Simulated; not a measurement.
# Pb2O2Sr6, PBE: a self-consistent calculation at fixed positions

Program: an electronic-structure code (development build), plane waves with its own PAW datasets. The cell is strained, with displaced atoms. It was generated, and needn't be a real material.

## Input

Lengths are in Å, energies in eV and positions fractional. Keys for the starting density, mixing and convergence are left out.

```yaml
crystal:
  lattice:
    - [10.111771, -0.338549, 0.067383]
    - [-0.169274, 5.244852, 0.131173]
    - [0.033691, 0.131173, 4.838039]
  atoms:
    - { symbol: Pb, position: [0.998553, 0.968702, 0.996053] }
    - { symbol: Pb, position: [0.511894, 0.984387, 0.00749] }
    - { symbol: O, position: [0.257169, 0.506942, 0.512973] }
    - { symbol: O, position: [0.746836, 0.489586, 0.5003] }
    - { symbol: Sr, position: [0.990997, 0.515537, 0.490537] }
    - { symbol: Sr, position: [0.494892, 0.497903, 0.506795] }
    - { symbol: Sr, position: [0.255118, 0.958856, 0.497815] }
    - { symbol: Sr, position: [0.749264, 0.99624, 0.495591] }
    - { symbol: Sr, position: [0.257293, 0.484663, 0.006987] }
    - { symbol: Sr, position: [0.747339, 0.489715, 0.002787] }
kpoints:
  mp_grid: { grid: [2, 4, 4], shift: [0.5, 0.0, 0.5] }
magnetization:
  spin_polarized: false
scf:
  occupations: { method: fermi_dirac }
  lower_state_search: "off"
hamiltonian:
  pseudopotentials: { kind: paw }
  xc: pbe
basis:
  ecutwfc: 420
```

## Result

- Free energy: -46221.5330 eV per cell, -4622.1533 eV per atom (its zero depends on the PAW datasets)
- Energy extrapolated to zero smearing: -46221.5208 eV per cell
- Valence electrons: 100
- k-points at the start of the run: 16
- Spin: not polarised

Electrons near each atom are the smooth valence density's integral over a sphere (radii in Å: Pb 1.40, O 0.95, Sr 1.40). The spheres may overlap, only waves up to 11 Å⁻¹ are summed, and the values aren't ionic charges.

| Atom | Electrons |
|---|---|
| Pb 1 | 12.18 |
| Pb 2 | 12.20 |
| O 3 | 5.67 |
| O 4 | 5.67 |
| Sr 5 | 8.12 |
| Sr 6 | 8.15 |
| Sr 7 | 8.13 |
| Sr 8 | 8.11 |
| Sr 9 | 8.16 |
| Sr 10 | 8.18 |

Long-wave Fourier components of the smooth valence density, as the integral over the cell of the density times exp(-iG·r), in electrons:

| h k l | d, Å | Re | Im |
|---|---|---|---|
| 1 0 0 | 10.095 | -1.26 | 1.36 |
| 0 1 0 | 5.231 | -3.52 | 4.73 |
| 2 0 0 | 5.047 | -3.27 | 0.92 |
| 0 0 1 | 4.833 | -3.17 | -0.61 |
| 1 -1 0 | 4.775 | -1.41 | -0.88 |
| 1 1 0 | 4.523 | 2.28 | 2.65 |
| 1 0 1 | 4.387 | 0.66 | 0.76 |
| 1 0 -1 | 4.332 | -0.18 | 0.61 |
| 2 -1 0 | 3.759 | 17.2 | -5.15 |
| 0 1 1 | 3.647 | 16.9 | -0.63 |
| 2 0 1 | 3.519 | 16.4 | -2.49 |
| 2 1 0 | 3.518 | 16.3 | 0.06 |
| 1 -1 -1 | 3.468 | 2.21 | -0.83 |
| 2 0 -1 | 3.463 | 16.3 | -2.17 |

This state isn't known to be the ground state.
